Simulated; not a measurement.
# Ni6S6Tl3, PBE: a self-consistent calculation at fixed positions

Program: an electronic-structure code (development build), plane waves with its own PAW datasets. The cell is a slab in vacuum. It was generated, and needn't be a real material.

## Input

Lengths are in Å, energies in eV and positions fractional. Keys for the starting density, mixing and convergence are left out.

```yaml
crystal:
  lattice:
    - [3.878046, 0.0, 0.0]
    - [1.914583, -6.826196, 0.0]
    - [0.0, 0.0, 20.902724]
  atoms:
    - { symbol: Ni, position: [0.736131, 0.563772, 0.068039] }
    - { symbol: Ni, position: [0.622927, 0.724753, 0.250943] }
    - { symbol: Ni, position: [0.52588, 0.900562, 0.4369] }
    - { symbol: Ni, position: [0.179423, 0.6414, 0.158972] }
    - { symbol: Ni, position: [0.107354, 0.818992, 0.341416] }
    - { symbol: Ni, position: [0.99475, 0.979751, 0.523328] }
    - { symbol: S, position: [0.315998, 0.364006, 0.089004] }
    - { symbol: S, position: [0.228612, 0.524003, 0.271549] }
    - { symbol: S, position: [0.132025, 0.686846, 0.456823] }
    - { symbol: S, position: [0.584363, 0.840862, 0.13976] }
    - { symbol: S, position: [0.493984, 0.016069, 0.320376] }
    - { symbol: S, position: [0.389201, 0.174475, 0.507733] }
    - { symbol: Tl, position: [0.995994, 0.019981, 0.024774] }
    - { symbol: Tl, position: [0.894526, 0.179478, 0.206274] }
    - { symbol: Tl, position: [0.827677, 0.352796, 0.390219] }
kpoints:
  mp_grid: { grid: [5, 3, 1], shift: [0.0, 0.0, 0.0] }
magnetization:
  spin_polarized: false
scf:
  occupations: { method: fermi_dirac }
  lower_state_search: "off"
hamiltonian:
  pseudopotentials: { kind: paw }
  xc: pbe
basis:
  ecutwfc: 420
```

## Result

- Free energy: -74783.7934 eV per cell, -4985.5862 eV per atom (its zero depends on the PAW datasets)
- Energy extrapolated to zero smearing: -74783.4280 eV per cell
- Valence electrons: 183
- k-points at the start of the run: 8
- Spin: not polarised

Electrons near each atom are the smooth valence density's integral over a sphere (radii in Å: Ni 1.38, S 1.32, Tl 1.40). The spheres may overlap, only waves up to 11 Å⁻¹ are summed, and the values aren't ionic charges.

| Atom | Electrons |
|---|---|
| Ni 1 | 17.30 |
| Ni 2 | 17.43 |
| Ni 3 | 17.39 |
| Ni 4 | 17.46 |
| Ni 5 | 17.39 |
| Ni 6 | 17.31 |
| S 7 | 5.22 |
| S 8 | 5.25 |
| S 9 | 5.19 |
| S 10 | 5.28 |
| S 11 | 5.25 |
| S 12 | 5.19 |
| Tl 13 | 11.13 |
| Tl 14 | 11.16 |
| Tl 15 | 11.14 |

Long-wave Fourier components of the smooth valence density, as its integral over the cell times exp(-iG·r), in electrons:

| h k l | d, Å | Re | Im |
|---|---|---|---|
| 0 0 1 | 20.903 | -18.0 | -102 |
| 0 0 2 | 10.451 | 15.0 | -6.18 |
| 0 0 3 | 6.968 | -16.0 | -24.9 |
| 0 1 0 | 6.826 | 17.5 | 44.0 |
| 0 1 1 | 6.489 | -4.33 | 3.70 |
| 0 1 -1 | 6.489 | -72.5 | -12.0 |
| 0 1 2 | 5.715 | 21.7 | 9.08 |
| 0 1 -2 | 5.715 | 26.8 | -34.3 |
| 0 0 4 | 5.226 | 11.8 | -7.83 |
| 0 1 3 | 4.876 | -1.96 | 9.18 |
| 0 1 -3 | 4.876 | -6.17 | -12.2 |
| 0 0 5 | 4.181 | -4.98 | -9.23 |
| 0 1 4 | 4.149 | 26.5 | -0.06 |
| 0 1 -4 | 4.149 | 23.1 | -3.10 |

This state isn't known to be the ground state.
